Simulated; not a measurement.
# S2PtRb2, r2SCAN: a self-consistent calculation at fixed positions

Program: an electronic-structure code (development build), plane waves with its own PAW datasets. The cell is strained, with displaced atoms. It was generated, and needn't be a real material.

## Input

Lengths are in Å, energies in eV and positions fractional. Keys for the starting density, mixing and convergence are left out.

```yaml
crystal:
  lattice:
    - [0.011833, -0.060255, 3.760412]
    - [5.116946, -3.770808, 1.956918]
    - [5.04573, 3.690848, -1.924831]
  atoms:
    - { symbol: S, position: [0.708594, 0.803885, 0.200498] }
    - { symbol: S, position: [0.27909, 0.19434, 0.801567] }
    - { symbol: Pt, position: [0.018988, 0.998687, 0.004563] }
    - { symbol: Rb, position: [0.480093, 0.694605, 0.67505] }
    - { symbol: Rb, position: [0.523323, 0.303564, 0.318533] }
kpoints:
  mp_grid: { grid: [5, 3, 3], shift: [0.5, 0.0, 0.5] }
magnetization:
  spin_polarized: false
scf:
  occupations: { method: methfessel_paxton, width: 0.0336 }
  lower_state_search: "off"
hamiltonian:
  pseudopotentials: { kind: paw }
  xc: r2scan
basis:
  ecutwfc: 500
```

## Result

- Free energy: -20909.7112 eV per cell, -4181.9422 eV per atom (its zero depends on the PAW datasets)
- Energy extrapolated to zero smearing: -20909.7112 eV per cell
- Valence electrons: 48
- k-points at the start of the run: 23
- Spin: not polarised

Electrons near each atom are the smooth valence density's integral over a sphere (radii in Å: S 1.32, Pt 1.40, Rb 1.40). The spheres may overlap, only waves up to 11 Å⁻¹ are summed, and the values aren't ionic charges.

| Atom | Electrons |
|---|---|
| S 1 | 5.44 |
| S 2 | 5.43 |
| Pt 3 | 17.14 |
| Rb 4 | 7.46 |
| Rb 5 | 7.46 |

Long-wave Fourier components of the smooth valence density, as the integral over the cell of the density times exp(-iG·r), in electrons:

| h k l | d, Å | Re | Im |
|---|---|---|---|
| 0 1 0 | 6.026 | 14.4 | 0.12 |
| 0 0 1 | 5.936 | 12.6 | -0.59 |
| 0 1 1 | 5.081 | 15.0 | -0.56 |
| 0 1 -1 | 3.699 | 17.4 | 0.25 |
| 1 1 0 | 3.532 | 10.2 | -1.72 |
| 1 0 -1 | 3.519 | 8.65 | -1.54 |
| 1 1 -1 | 3.396 | -0.22 | -0.88 |
| 1 0 0 | 3.308 | 1.27 | -1.35 |
| 0 2 1 | 3.098 | 20.8 | 0.12 |
| 0 1 2 | 3.062 | 20.4 | -0.18 |
| 0 2 0 | 3.013 | 0.25 | 0.06 |
| 0 0 2 | 2.968 | 1.42 | -0.76 |
| 1 2 0 | 2.840 | 13.5 | -1.16 |
| 1 0 -2 | 2.807 | 13.9 | -1.00 |

This state isn't known to be the ground state.
